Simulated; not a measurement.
# Zr10Sn4, a composed functional: a self-consistent calculation at fixed positions

Program: an electronic-structure code (development build), plane waves with its own PAW datasets. The system is an isolated atom, molecule or cluster in a periodic box.

## Input

Lengths are in Å, energies in eV and positions fractional. Keys for the starting density, mixing and convergence are left out.

```yaml
crystal:
  lattice:
    - [16.4367, 0.0, 0.0]
    - [0.0, 16.4367, 0.0]
    - [0.0, 0.0, 16.4367]
  atoms:
    - { symbol: Zr, position: [0.5, 0.5, 0.5] }
    - { symbol: Sn, position: [0.595119333, 0.404880667, 0.404880667] }
    - { symbol: Sn, position: [0.404880667, 0.595119333, 0.404880667] }
    - { symbol: Sn, position: [0.595119333, 0.595119333, 0.595119333] }
    - { symbol: Zr, position: [0.690238665, 0.309761335, 0.5] }
    - { symbol: Sn, position: [0.404880667, 0.404880667, 0.595119333] }
    - { symbol: Zr, position: [0.309761335, 0.5, 0.309761335] }
    - { symbol: Zr, position: [0.5, 0.690238665, 0.309761335] }
    - { symbol: Zr, position: [0.309761335, 0.690238665, 0.5] }
    - { symbol: Zr, position: [0.690238665, 0.5, 0.309761335] }
    - { symbol: Zr, position: [0.5, 0.309761335, 0.309761335] }
    - { symbol: Zr, position: [0.5, 0.309761335, 0.690238665] }
    - { symbol: Zr, position: [0.309761335, 0.309761335, 0.5] }
    - { symbol: Zr, position: [0.5, 0.690238665, 0.690238665] }
kpoints:
  mp_grid: { grid: [1, 1, 1], shift: [0.0, 0.0, 0.0] }
magnetization:
  spin_polarized: false
scf:
  occupations: { method: fermi_dirac }
  lower_state_search: "off"
hamiltonian:
  pseudopotentials: { kind: paw }
  xc: { exchange: r2scan, correlation: pbesol }
basis:
  ecutwfc: 500
```

## Result

- Free energy: -66160.8461 eV per cell, -4725.7747 eV per atom (its zero depends on the PAW datasets)
- Energy extrapolated to zero smearing: -66160.3029 eV per cell
- Valence electrons: 176
- k-points at the start of the run: 1
- Spin: not polarised

Electrons near each atom are the smooth valence density's integral over a sphere (radii in Å: Zr 1.40, Sn 1.40). The spheres may overlap, only waves up to 11 Å⁻¹ are summed, and the values aren't ionic charges.

| Atom | Electrons |
|---|---|
| Zr 1 | 10.03 |
| Sn 2 | 12.68 |
| Sn 3 | 12.68 |
| Sn 4 | 12.32 |
| Zr 5 | 9.81 |
| Sn 6 | 12.53 |
| Zr 7 | 9.79 |
| Zr 8 | 9.80 |
| Zr 9 | 9.81 |
| Zr 10 | 9.81 |
| Zr 11 | 9.77 |
| Zr 12 | 9.80 |
| Zr 13 | 9.79 |
| Zr 14 | 9.81 |

Long-wave Fourier components of the smooth valence density, as its integral over the cell times exp(-iG·r), in electrons:

| h k l | d, Å | Re | Im |
|---|---|---|---|
| 0 0 1 | 16.437 | -118 | -21.5 |
| 0 1 0 | 16.437 | -111 | -10.8 |
| 1 0 0 | 16.437 | -125 | -10.8 |
| 0 1 1 | 11.623 | 75.2 | 31.2 |
| 0 1 -1 | 11.623 | 75.2 | -10.4 |
| 1 0 1 | 11.623 | 80.6 | 18.2 |
| 1 0 -1 | 11.623 | 80.6 | 2.56 |
| 1 1 0 | 11.623 | 87.5 | 7.77 |
| 1 -1 0 | 11.623 | 68.2 | -0.08 |
| 1 1 1 | 9.490 | -63.4 | -25.0 |
| 1 1 -1 | 9.490 | -63.4 | 9.72 |
| 1 -1 1 | 9.490 | -44.7 | 2.07 |
| 1 -1 -1 | 9.490 | -44.8 | -1.99 |
| 0 0 2 | 8.218 | 15.3 | 14.7 |

This state isn't known to be the ground state.
